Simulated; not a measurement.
# Y2Rb2S4, a composed functional: a self-consistent calculation at fixed positions

Program: an electronic-structure code (development build), plane waves with its own PAW datasets. The cell is strained, with displaced atoms. It was generated, and needn't be a real material.

## Input

Lengths are in Å, energies in eV and positions fractional. Keys for the starting density, mixing and convergence are left out.

```yaml
crystal:
  lattice:
    - [5.931012, 3.643901, -0.034415]
    - [-1.826663, 3.383503, -0.012544]
    - [-1.922407, 1.045306, 7.766841]
  atoms:
    - { symbol: "Y", position: [0.26211, 0.201623, 0.483441] }
    - { symbol: "Y", position: [0.771115, 0.686016, 0.490389] }
    - { symbol: Rb, position: [0.011038, 0.043503, 0.995019] }
    - { symbol: Rb, position: [0.485967, 0.495836, 0.008255] }
    - { symbol: S, position: [0.105524, 0.68431, 0.693296] }
    - { symbol: S, position: [0.62151, 0.165351, 0.696308] }
    - { symbol: S, position: [0.429414, 0.840386, 0.315499] }
    - { symbol: S, position: [0.909609, 0.309244, 0.281282] }
kpoints:
  mp_grid: { grid: [3, 5, 3], shift: [0.5, 0.5, 0.0] }
magnetization:
  spin_polarized: false
scf:
  occupations: { method: fermi_dirac }
  lower_state_search: "off"
hamiltonian:
  pseudopotentials: { kind: paw }
  xc: { exchange: r2scan, correlation: pbesol }
basis:
  ecutwfc: 500
```

## Result

- Free energy: -17953.8125 eV per cell, -2244.2266 eV per atom (its zero depends on the PAW datasets)
- Energy extrapolated to zero smearing: -17953.8125 eV per cell
- Valence electrons: 64
- k-points at the start of the run: 23
- Spin: not polarised

Electrons near each atom are the smooth valence density's integral over a sphere (radii in Å: Y 1.40, Rb 1.40, S 1.32). The spheres may overlap, only waves up to 11 Å⁻¹ are summed, and the values aren't ionic charges.

| Atom | Electrons |
|---|---|
| Y 1 | 8.83 |
| Y 2 | 8.85 |
| Rb 3 | 7.52 |
| Rb 4 | 7.50 |
| S 5 | 5.46 |
| S 6 | 5.42 |
| S 7 | 5.57 |
| S 8 | 5.48 |

Long-wave Fourier components of the smooth valence density, as the integral over the cell of the density times exp(-iG·r), in electrons:

| h k l | d, Å | Re | Im |
|---|---|---|---|
| 0 0 1 | 7.767 | -10.4 | -1.72 |
| 1 0 0 | 6.864 | 0.56 | -0.20 |
| 1 0 -1 | 5.597 | 0.45 | -1.63 |
| 1 0 1 | 4.785 | 0.25 | 0.03 |
| 0 0 2 | 3.884 | 11.7 | 1.31 |
| 0 1 0 | 3.732 | 0.27 | -1.90 |
| 0 1 1 | 3.722 | -1.17 | -1.84 |
| 1 0 -2 | 3.633 | -1.34 | -1.15 |
| 2 0 0 | 3.432 | 2.55 | 1.70 |
| 1 1 0 | 3.411 | -0.28 | -4.17 |
| 2 0 -1 | 3.339 | 7.87 | -0.12 |
| 1 1 1 | 3.293 | 7.83 | 3.60 |
| 1 -1 -1 | 3.251 | -2.53 | 7.42 |
| 1 0 2 | 3.174 | 0.63 | -1.95 |

This state isn't known to be the ground state.
